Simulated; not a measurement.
# Cs2InNaF6, revPBE: a self-consistent calculation at fixed positions

Program: an electronic-structure code (development build), plane waves with its own PAW datasets. The cell is strained, with displaced atoms. It was generated, and needn't be a real material.

## Input

Lengths are in Å, energies in eV and positions fractional. Keys for the starting density, mixing and convergence are left out.

```yaml
crystal:
  lattice:
    - [0.246077, 4.196722, 4.534978]
    - [4.575869, 0.094035, 4.68702]
    - [4.492006, 4.264901, 0.177898]
  atoms:
    - { symbol: Cs, position: [0.261327, 0.242589, 0.25169] }
    - { symbol: Cs, position: [0.745256, 0.745928, 0.753359] }
    - { symbol: In, position: [0.995535, 0.007753, 0.999757] }
    - { symbol: Na, position: [0.503932, 0.504421, 0.502553] }
    - { symbol: F, position: [0.748026, 0.237854, 0.248449] }
    - { symbol: F, position: [0.232117, 0.76411, 0.233678] }
    - { symbol: F, position: [0.234603, 0.771053, 0.761033] }
    - { symbol: F, position: [0.772975, 0.239305, 0.765368] }
    - { symbol: F, position: [0.225301, 0.227207, 0.760851] }
    - { symbol: F, position: [0.776552, 0.772649, 0.232159] }
kpoints:
  mp_grid: { grid: [4, 4, 4], shift: [0.5, 0.5, 0.0] }
magnetization:
  spin_polarized: false
scf:
  occupations: { method: cold, width: 0.0388 }
  lower_state_search: "off"
hamiltonian:
  pseudopotentials: { kind: paw }
  xc: revpbe
total_charge: 2
basis:
  ecutwfc: 420
```

## Result

- Free energy: -23321.5897 eV per cell, -2332.1590 eV per atom (its zero depends on the PAW datasets)
- Energy extrapolated to zero smearing: -23321.5902 eV per cell
- Valence electrons: 80
- k-points at the start of the run: 32
- Spin: not polarised

Electrons near each atom are the smooth valence density's integral over a sphere (radii in Å: Cs 1.40, In 1.40, Na 1.40, F 0.96). The spheres may overlap, only waves up to 11 Å⁻¹ are summed, and the values aren't ionic charges.

| Atom | Electrons |
|---|---|
| Cs 1 | 6.61 |
| Cs 2 | 6.60 |
| In 3 | 11.94 |
| Na 4 | 8.30 |
| F 5 | 6.58 |
| F 6 | 6.63 |
| F 7 | 6.58 |
| F 8 | 6.67 |
| F 9 | 6.60 |
| F 10 | 6.59 |

Long-wave Fourier components of the smooth valence density, as its integral over the cell times exp(-iG·r), in electrons:

| h k l | d, Å | Re | Im |
|---|---|---|---|
| 1 1 1 | 5.233 | 8.86 | 0.34 |
| 0 1 0 | 5.080 | 6.64 | -0.33 |
| 0 0 1 | 4.973 | 5.29 | 0.16 |
| 1 0 0 | 4.864 | 5.89 | 0.47 |
| 1 1 0 | 4.513 | 19.7 | -0.70 |
| 0 1 1 | 4.400 | 19.3 | -0.08 |
| 1 0 1 | 4.182 | 19.5 | 1.00 |
| 1 2 1 | 3.273 | 11.4 | -1.18 |
| 1 1 2 | 3.089 | 9.94 | 0.21 |
| 2 1 1 | 3.073 | 10.7 | 0.19 |
| 0 1 -1 | 3.061 | 9.93 | 0.26 |
| 1 0 -1 | 3.040 | 9.86 | -0.73 |
| 1 -1 0 | 2.976 | 9.44 | -0.64 |
| 2 2 1 | 2.765 | -1.17 | 0.38 |

This state isn't known to be the ground state.
